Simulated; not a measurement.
# Ba2Al2Ge2H2, a composed functional: a self-consistent calculation at fixed positions

Program: an electronic-structure code (development build), plane waves with its own PAW datasets. The cell is a known structure type with other elements put in, at an estimated volume, with no exact symmetry. It was generated, and needn't be a real material.

## Input

Lengths are in Å, energies in eV and positions fractional. Keys for the starting density, mixing and convergence are left out.

```yaml
crystal:
  lattice:
    - [2.11068221, 3.65656377, -4.98670539]
    - [-2.23378728, 3.89843359, 0.12320801]
    - [2.01878689, 3.94509781, 5.15657362]
  atoms:
    - { symbol: Ba, position: [0.006864, 0.991273, 0.996866] }
    - { symbol: Ba, position: [0.512523, 0.971218, 0.519015] }
    - { symbol: Al, position: [0.064726, 0.6748, 0.601715] }
    - { symbol: Al, position: [0.57512, 0.667994, 0.109378] }
    - { symbol: Ge, position: [0.430899, 0.371532, 0.881852] }
    - { symbol: Ge, position: [0.944922, 0.315897, 0.398047] }
    - { symbol: H, position: [0.391716, 0.658735, 0.271926] }
    - { symbol: H, position: [0.894173, 0.652497, 0.772214] }
kpoints:
  mp_grid: { grid: [3, 5, 3], shift: [0.5, 0.0, 0.0] }
magnetization:
  spin_polarized: false
scf:
  occupations: { method: fermi_dirac }
  lower_state_search: "off"
hamiltonian:
  pseudopotentials: { kind: paw }
  xc:
    exchange: { pbe: { weight: 1.0, kappa: 0.546, mu: 0.1166 } }
    correlation: { pbe: { weight: 1.0, beta: 0.0635 } }
basis:
  ecutwfc: 420
```

## Result

- Free energy: -21250.0174 eV per cell, -2656.2522 eV per atom (its zero depends on the PAW datasets)
- Energy extrapolated to zero smearing: -21250.0139 eV per cell
- Valence electrons: 56
- k-points at the start of the run: 23
- Spin: not polarised

Electrons near each atom are the smooth valence density's integral over a sphere (radii in Å: Ba 1.40, Al 1.40, Ge 1.40, H 0.66). The spheres may overlap, only waves up to 11 Å⁻¹ are summed, and the values aren't ionic charges.

| Atom | Electrons |
|---|---|
| Ba 1 | 7.40 |
| Ba 2 | 7.42 |
| Al 3 | 2.23 |
| Al 4 | 2.13 |
| Ge 5 | 13.02 |
| Ge 6 | 13.04 |
| H 7 | 0.65 |
| H 8 | 0.67 |

Long-wave Fourier components of the smooth valence density, as its integral over the cell times exp(-iG·r), in electrons:

| h k l | d, Å | Re | Im |
|---|---|---|---|
| 0 0 1 | 5.991 | -0.83 | 1.94 |
| 1 0 0 | 5.920 | 0.49 | -0.67 |
| 1 0 -1 | 5.065 | -12.0 | 5.05 |
| 0 1 1 | 4.192 | -2.81 | -0.25 |
| 1 1 0 | 4.020 | 2.88 | -1.07 |
| 1 1 1 | 3.842 | -2.43 | 16.3 |
| 0 1 0 | 3.821 | -4.24 | -13.7 |
| 1 0 1 | 3.681 | -2.52 | -17.0 |
| 0 1 2 | 3.145 | 23.0 | -14.5 |
| 1 -1 -1 | 3.114 | 11.6 | -18.9 |
| 1 0 -2 | 3.084 | 0.99 | -0.24 |
| 2 0 -1 | 3.055 | -0.10 | 0.41 |
| 0 0 2 | 2.995 | 9.05 | 17.7 |
| 1 1 -1 | 2.991 | 22.4 | 13.4 |

This state isn't known to be the ground state.
